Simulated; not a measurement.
# Cu2Ir4S8, a composed functional: a self-consistent calculation at fixed positions

Program: an electronic-structure code (development build), plane waves with its own PAW datasets. The cell is a slab in vacuum. It was generated, and needn't be a real material.

## Input

Lengths are in Å, energies in eV and positions fractional. Keys for the starting density, mixing and convergence are left out.

```yaml
crystal:
  lattice:
    - [6.927112, 0.0, 0.0]
    - [-0.225243, 6.925994, 0.0]
    - [0.0, 0.0, 21.10118108]
  atoms:
    - { symbol: Cu, position: [0.046034, 0.934859, 0.40282105] }
    - { symbol: Cu, position: [0.591427, 0.925489, 0.5333268] }
    - { symbol: Ir, position: [0.062411, 0.155312, 0.58849931] }
    - { symbol: Ir, position: [0.826802, 0.428732, 0.47620017] }
    - { symbol: Ir, position: [0.314172, 0.422585, 0.47855029] }
    - { symbol: Ir, position: [0.081614, 0.670243, 0.59200796] }
    - { symbol: S, position: [0.267313, 0.931469, 0.59717895] }
    - { symbol: S, position: [0.070014, 0.195651, 0.47472614] }
    - { symbol: S, position: [0.542126, 0.202689, 0.47504021] }
    - { symbol: S, position: [0.266283, 0.48427, 0.58256795] }
    - { symbol: S, position: [0.861079, 0.403451, 0.57574829] }
    - { symbol: S, position: [0.830543, 0.921226, 0.59592483] }
    - { symbol: S, position: [0.052159, 0.668325, 0.47962761] }
    - { symbol: S, position: [0.5503, 0.660408, 0.4731407] }
kpoints:
  mp_grid: { grid: [3, 3, 1], shift: [0.5, 0.5, 0.0] }
magnetization:
  spin_polarized: false
scf:
  occupations: { method: cold, width: 0.102 }
  lower_state_search: "off"
hamiltonian:
  pseudopotentials: { kind: paw }
  xc: { exchange: r2scan, correlation: pbesol }
efield:
  axis: 3
  dipole_correction: true
basis:
  ecutwfc: 500
```

## Result

- Free energy: -68383.6160 eV per cell, -4884.5440 eV per atom (its zero depends on the PAW datasets)
- Energy extrapolated to zero smearing: -68383.6210 eV per cell
- Valence electrons: 154
- k-points at the start of the run: 5
- Spin: not polarised

Electrons near each atom are the smooth valence density's integral over a sphere (radii in Å: Cu 1.40, Ir 1.40, S 1.32). The spheres may overlap, only waves up to 11 Å⁻¹ are summed, and the values aren't ionic charges.

| Atom | Electrons |
|---|---|
| Cu 1 | 18.09 |
| Cu 2 | 18.75 |
| Ir 3 | 16.34 |
| Ir 4 | 16.28 |
| Ir 5 | 16.34 |
| Ir 6 | 16.84 |
| S 7 | 5.77 |
| S 8 | 5.61 |
| S 9 | 5.52 |
| S 10 | 6.46 |
| S 11 | 5.86 |
| S 12 | 5.59 |
| S 13 | 5.59 |
| S 14 | 5.47 |

Long-wave Fourier components of the smooth valence density, as its integral over the cell times exp(-iG·r), in electrons:

| h k l | d, Å | Re | Im |
|---|---|---|---|
| 0 0 1 | 21.101 | -139 | 15.2 |
| 0 0 2 | 10.551 | 99.5 | -23.5 |
| 0 0 3 | 7.034 | -50.5 | 21.8 |
| 0 1 0 | 6.926 | 4.31 | 2.46 |
| 1 0 0 | 6.923 | 34.4 | -11.6 |
| 0 1 1 | 6.581 | -2.30 | -1.13 |
| 0 1 -1 | 6.581 | 0.53 | 0.01 |
| 1 0 1 | 6.578 | -23.3 | 12.4 |
| 1 0 -1 | 6.578 | -29.7 | 4.40 |
| 0 1 2 | 5.790 | -4.77 | -5.04 |
| 0 1 -2 | 5.790 | -10.8 | -3.36 |
| 1 0 2 | 5.788 | 1.67 | -5.89 |
| 1 0 -2 | 5.788 | 10.9 | 5.58 |
| 0 0 4 | 5.275 | 8.43 | -11.7 |

This state isn't known to be the ground state.
